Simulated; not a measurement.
# S2Nb2, r2SCAN +U: a self-consistent calculation at fixed positions

Program: an electronic-structure code (development build), plane waves with its own PAW datasets. The cell is a known structure type with other elements put in, then strained and with its atoms displaced. It was generated, and needn't be a real material.

## Input

Lengths are in Å, energies in eV and positions fractional. Keys for the starting density, mixing and convergence are left out.

```yaml
crystal:
  lattice:
    - [1.79282, 3.108971, -0.024466]
    - [-1.790418, 3.107584, -0.007984]
    - [-0.026965, -0.030652, 5.899976]
  atoms:
    - { symbol: S, position: [0.000628, 0.991812, 0.999171] }
    - { symbol: S, position: [0.023553, 0.986985, 0.502736] }
    - { symbol: Nb, position: [0.333668, 0.333303, 0.247405] }
    - { symbol: Nb, position: [0.658692, 0.663095, 0.74602] }
kpoints:
  mp_grid: { grid: [6, 6, 3], shift: [0.5, 0.0, 0.5] }
magnetization:
  spin_polarized: false
scf:
  occupations: { method: fermi_dirac }
  lower_state_search: "off"
hamiltonian:
  pseudopotentials: { kind: paw }
  xc: r2scan
  hubbard:
    projectors: all-electron-ortho-atomic
    sites: [{ species: Nb, l: d, u_eff: 3.9 }]
basis:
  ecutwfc: 500
```

## Result

- Free energy: -10931.9997 eV per cell, -2732.9999 eV per atom (its zero depends on the PAW datasets)
- Energy extrapolated to zero smearing: -10931.9398 eV per cell
- Valence electrons: 38
- k-points at the start of the run: 54
- Spin: not polarised

Electrons near each atom are the smooth valence density's integral over a sphere (radii in Å: S 1.32, Nb 1.40). The spheres may overlap, only waves up to 11 Å⁻¹ are summed, and the values aren't ionic charges.

| Atom | Electrons |
|---|---|
| S 1 | 5.79 |
| S 2 | 5.81 |
| Nb 3 | 11.39 |
| Nb 4 | 11.42 |

Eigenvalues of the Hubbard occupation matrices (for one spin):

- Nb 3 4d: 0.26 0.28 0.36 0.53 0.74
- Nb 4 4d: 0.25 0.31 0.41 0.46 0.75

Long-wave Fourier components of the smooth valence density, as the integral over the cell of the density times exp(-iG·r), in electrons:

| h k l | d, Å | Re | Im |
|---|---|---|---|
| 0 0 1 | 5.899 | -0.09 | 0.10 |
| 1 1 0 | 3.108 | -0.97 | -0.31 |
| 1 0 0 | 3.105 | -1.78 | -0.64 |
| 0 1 0 | 3.103 | -1.58 | 0.32 |
| 0 0 2 | 2.950 | -8.22 | -0.63 |
| 1 0 -1 | 2.763 | 10.5 | 0.35 |
| 1 1 -1 | 2.762 | -10.8 | 0.05 |
| 0 1 1 | 2.750 | -10.5 | -0.34 |
| 0 1 -1 | 2.744 | 10.5 | -0.24 |
| 1 1 1 | 2.738 | 10.7 | 0.94 |
| 1 0 1 | 2.733 | -10.3 | -0.10 |
| 1 0 -2 | 2.153 | 6.59 | -0.24 |
| 1 1 -2 | 2.151 | 6.23 | 0.00 |
| 0 1 2 | 2.141 | 6.48 | 0.34 |

This state isn't known to be the ground state.
